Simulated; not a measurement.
# CsRe, r2SCAN: a self-consistent calculation at fixed positions

Program: an electronic-structure code (development build), plane waves with its own PAW datasets. The cell is a known structure type with other elements put in, at an estimated volume. It was generated, and needn't be a real material.

## Input

Lengths are in Å, energies in eV and positions fractional. Keys for the starting density, mixing and convergence are left out.

```yaml
crystal:
  lattice:
    - [0.0, 3.20647357, 3.20647357]
    - [3.20647357, 0.0, 3.20647357]
    - [3.20647357, 3.20647357, 0.0]
  atoms:
    - { symbol: Cs, position: [0.0, 0.0, 0.0] }
    - { symbol: Re, position: [0.5, 0.5, 0.5] }
kpoints:
  mp_grid: { grid: [5, 5, 5], shift: [0.0, 0.0, 0.0] }
magnetization:
  spin_polarized: false
scf:
  occupations: { method: fermi_dirac }
  lower_state_search: "off"
hamiltonian:
  pseudopotentials: { kind: paw }
  xc: r2scan
basis:
  ecutwfc: 500
```

## Result

- Free energy: -16558.5252 eV per cell, -8279.2626 eV per atom (its zero depends on the PAW datasets)
- Energy extrapolated to zero smearing: -16558.4105 eV per cell
- Valence electrons: 24
- k-points at the start of the run: 10
- Spin: not polarised

Electrons near each atom are the smooth valence density's integral over a sphere (radii in Å: Cs 1.40, Re 1.40). The spheres may overlap, only waves up to 11 Å⁻¹ are summed, and the values aren't ionic charges.

| Atom | Electrons |
|---|---|
| Cs 1 | 6.73 |
| Re 2 | 13.27 |

Long-wave Fourier components of the smooth valence density, as its integral over the cell times exp(-iG·r), in electrons:

| h k l | d, Å | Re | Im |
|---|---|---|---|
| 0 1 0 | 3.703 | -5.78 | 0.00 |
| 1 0 0 | 3.703 | -5.78 | 0.00 |
| 0 0 1 | 3.703 | -5.78 | 0.00 |
| 1 1 1 | 3.703 | -5.78 | 0.00 |
| 1 1 0 | 3.207 | 12.1 | 0.00 |
| 0 1 1 | 3.207 | 12.1 | 0.00 |
| 1 0 1 | 3.207 | 12.1 | 0.00 |
| 1 -1 0 | 2.267 | 6.98 | 0.00 |
| 0 1 -1 | 2.267 | 6.98 | 0.00 |
| 1 0 -1 | 2.267 | 6.98 | 0.00 |
| 1 2 1 | 2.267 | 6.98 | 0.00 |
| 2 1 1 | 2.267 | 6.98 | 0.00 |
| 1 1 2 | 2.267 | 6.98 | 0.00 |
| 0 2 1 | 1.934 | -3.86 | 0.00 |

This state isn't known to be the ground state.
